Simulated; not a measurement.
# Mo8N8, PBE +U: a self-consistent calculation at fixed positions

Program: an electronic-structure code (development build), plane waves with its own PAW datasets. The cell is a slab in vacuum. It was generated, and needn't be a real material.

## Input

Lengths are in Å, energies in eV and positions fractional. Keys for the starting density, mixing and convergence are left out.

```yaml
crystal:
  lattice:
    - [5.67116, 0.0, 0.0]
    - [2.819542, -4.971741, 0.0]
    - [0.0, 0.0, 19.726629]
  atoms:
    - { symbol: Mo, position: [0.011746, 0.011404, 0.239099], spin: 2.0 }
    - { symbol: Mo, position: [0.001963, 0.988951, 0.097563], spin: -2.0 }
    - { symbol: Mo, position: [0.561332, 0.974939, 0.246689], spin: -2.0 }
    - { symbol: Mo, position: [0.486127, 0.49449, 0.111682], spin: -2.0 }
    - { symbol: Mo, position: [0.985555, 0.490986, 0.246414], spin: -2.0 }
    - { symbol: Mo, position: [0.515497, 0.995106, 0.112256], spin: 2.0 }
    - { symbol: Mo, position: [0.538253, 0.507945, 0.245038], spin: 2.0 }
    - { symbol: Mo, position: [0.018707, 0.531723, 0.110594], spin: 2.0 }
    - { symbol: "N", position: [0.659803, 0.639018, 0.036907] }
    - { symbol: "N", position: [0.347406, 0.342853, 0.176152] }
    - { symbol: "N", position: [0.866635, 0.3442, 0.173716] }
    - { symbol: "N", position: [0.144478, 0.17263, 0.032839] }
    - { symbol: "N", position: [0.349349, 0.829904, 0.171889] }
    - { symbol: "N", position: [0.168871, 0.669342, 0.031201] }
    - { symbol: "N", position: [0.864494, 0.815973, 0.176819] }
    - { symbol: "N", position: [0.687477, 0.16011, 0.032812] }
kpoints:
  mp_grid: { grid: [4, 4, 1], shift: [0.5, 0.0, 0.0] }
magnetization:
  spin_polarized: true
scf:
  occupations: { method: fermi_dirac, width: 0.0946 }
hamiltonian:
  pseudopotentials: { kind: paw }
  xc: pbe
  hubbard:
    sites: [{ species: Mo, l: d, u_eff: 3.52 }]
    projectors: all-electron-ortho-atomic
basis:
  ecutwfc: 420
```

## Result

- Free energy: -42675.3295 eV per cell, -2667.2081 eV per atom (its zero depends on the PAW datasets)
- Energy extrapolated to zero smearing: -42675.1999 eV per cell
- Valence electrons: 152
- k-points at the start of the run: 8
- Spin: collinear
- Total spin moment of the cell: about 0.4 μB

Electrons near each atom are the smooth valence density's integral over a sphere (radii in Å: Mo 1.40, N 1.02). The spheres may overlap, only waves up to 11 Å⁻¹ are summed, and the values aren't ionic charges. The spin moments are the program's own, from other spheres that don't overlap.

| Atom | Electrons | Spin moment, μB |
|---|---|---|
| Mo 1 | 12.97 | 1.00 |
| Mo 2 | 13.30 | -0.02 |
| Mo 3 | 12.89 | -1.13 |
| Mo 4 | 13.42 | 0.07 |
| Mo 5 | 13.15 | -0.49 |
| Mo 6 | 13.12 | 0.00 |
| Mo 7 | 12.94 | 1.04 |
| Mo 8 | 13.47 | -0.07 |
| N 9 | 4.49 | -0.06 |
| N 10 | 5.15 | 0.02 |
| N 11 | 5.17 | -0.04 |
| N 12 | 4.50 | -0.06 |
| N 13 | 5.13 | -0.04 |
| N 14 | 4.64 | 0.01 |
| N 15 | 5.28 | 0.01 |
| N 16 | 4.59 | 0.00 |

Long-wave Fourier components of the smooth valence density, as the integral over the cell of the density times exp(-iG·r), in electrons:

| h k l | d, Å | Re | Im |
|---|---|---|---|
| 0 0 1 | 19.727 | 73.3 | -111 |
| 0 0 2 | 9.863 | -34.7 | -78.1 |
| 0 0 3 | 6.575 | -30.0 | -2.61 |
| 0 1 0 | 4.972 | -1.46 | 3.94 |
| 1 0 0 | 4.933 | 2.55 | 5.56 |
| 0 0 4 | 4.932 | 10.2 | -7.69 |
| 1 1 0 | 4.919 | 1.47 | 1.25 |
| 0 1 1 | 4.821 | 3.12 | 3.84 |
| 0 1 -1 | 4.821 | -3.05 | 0.43 |
| 1 0 1 | 4.786 | 8.00 | -1.71 |
| 1 0 -1 | 4.786 | -3.68 | 0.12 |
| 1 1 1 | 4.773 | 2.60 | 4.28 |
| 1 1 -1 | 4.773 | 3.30 | 2.66 |
| 0 1 2 | 4.440 | 4.98 | -0.23 |

This state isn't known to be the ground state.
